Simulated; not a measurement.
# Sn2Se8Cu4Hg2, r2SCAN: a self-consistent calculation at fixed positions

Program: an electronic-structure code (development build), plane waves with its own PAW datasets. The cell is strained, with displaced atoms. It was generated, and needn't be a real material.

## Input

Lengths are in Å, energies in eV and positions fractional. Keys for the starting density, mixing and convergence are left out.

```yaml
crystal:
  lattice:
    - [-2.971378, 8.764829, 5.656745]
    - [5.881736, -0.011076, -0.014188]
    - [2.949227, 2.895636, -5.628274]
  atoms:
    - { symbol: Sn, position: [0.228448, 0.523892, 0.306718] }
    - { symbol: Sn, position: [0.734172, 0.493854, 0.727721] }
    - { symbol: Se, position: [0.214963, 0.409769, 0.906174] }
    - { symbol: Se, position: [0.706646, 0.386968, 0.427534] }
    - { symbol: Se, position: [0.271572, 0.110279, 0.57369] }
    - { symbol: Se, position: [0.789241, 0.131993, 0.038144] }
    - { symbol: Se, position: [0.433099, 0.875621, 0.140337] }
    - { symbol: Se, position: [0.92563, 0.828317, 0.663094] }
    - { symbol: Se, position: [0.06041, 0.584104, 0.3317] }
    - { symbol: Se, position: [0.575713, 0.633065, 0.846524] }
    - { symbol: Cu, position: [0.350638, 0.15162, 0.866578], spin: 1.0 }
    - { symbol: Cu, position: [0.871202, 0.238611, 0.401826], spin: 1.0 }
    - { symbol: Cu, position: [0.12642, 0.765883, 0.609162], spin: 1.0 }
    - { symbol: Cu, position: [0.651573, 0.79953, 0.123193], spin: 1.0 }
    - { symbol: Hg, position: [0.986163, 0.967147, 0.000411] }
    - { symbol: Hg, position: [0.476747, 0.997155, 0.485199] }
kpoints:
  mp_grid: { grid: [2, 4, 3], shift: [0.5, 0.0, 0.0] }
magnetization:
  spin_polarized: true
scf:
  occupations: { method: fermi_dirac }
hamiltonian:
  pseudopotentials: { kind: paw }
  xc: r2scan
basis:
  ecutwfc: 500
```

## Result

- Free energy: -110081.8773 eV per cell, -6880.1173 eV per atom (its zero depends on the PAW datasets)
- Energy extrapolated to zero smearing: -110081.8690 eV per cell
- Valence electrons: 272
- k-points at the start of the run: 12
- Spin: collinear, with every site's spin moment under 0.01 μB

Electrons near each atom are the smooth valence density's integral over a sphere (radii in Å: Sn 1.40, Se 1.40, Cu 1.40, Hg 1.40). The spheres may overlap, only waves up to 11 Å⁻¹ are summed, and the values aren't ionic charges.

| Atom | Electrons |
|---|---|
| Sn 1 | 12.78 |
| Sn 2 | 12.53 |
| Se 3 | 14.95 |
| Se 4 | 15.26 |
| Se 5 | 15.51 |
| Se 6 | 15.47 |
| Se 7 | 15.22 |
| Se 8 | 15.23 |
| Se 9 | 15.74 |
| Se 10 | 15.06 |
| Cu 11 | 18.93 |
| Cu 12 | 18.54 |
| Cu 13 | 18.78 |
| Cu 14 | 18.90 |
| Hg 15 | 18.53 |
| Hg 16 | 18.50 |

Long-wave Fourier components of the smooth valence density, as the integral over the cell of the density times exp(-iG·r), in electrons:

| h k l | d, Å | Re | Im |
|---|---|---|---|
| 1 0 0 | 10.375 | 5.85 | 0.75 |
| 0 0 1 | 6.296 | -6.28 | 6.01 |
| 1 0 -1 | 5.628 | -33.6 | 7.90 |
| 1 -1 -1 | 5.223 | 0.10 | -2.56 |
| 0 1 0 | 5.202 | 22.1 | 10.9 |
| 2 0 0 | 5.187 | -15.5 | 0.47 |
| 1 0 1 | 5.167 | -0.24 | 7.49 |
| 1 -1 0 | 5.114 | -13.0 | -7.40 |
| 0 1 1 | 5.109 | 15.3 | 11.0 |
| 2 -1 -1 | 4.320 | -7.07 | 0.68 |
| 1 1 0 | 4.294 | -11.2 | -4.91 |
| 2 0 -1 | 4.207 | 3.60 | 9.87 |
| 2 -1 0 | 4.148 | -13.5 | 3.91 |
| 1 1 1 | 4.133 | -8.90 | 2.21 |

This state isn't known to be the ground state.
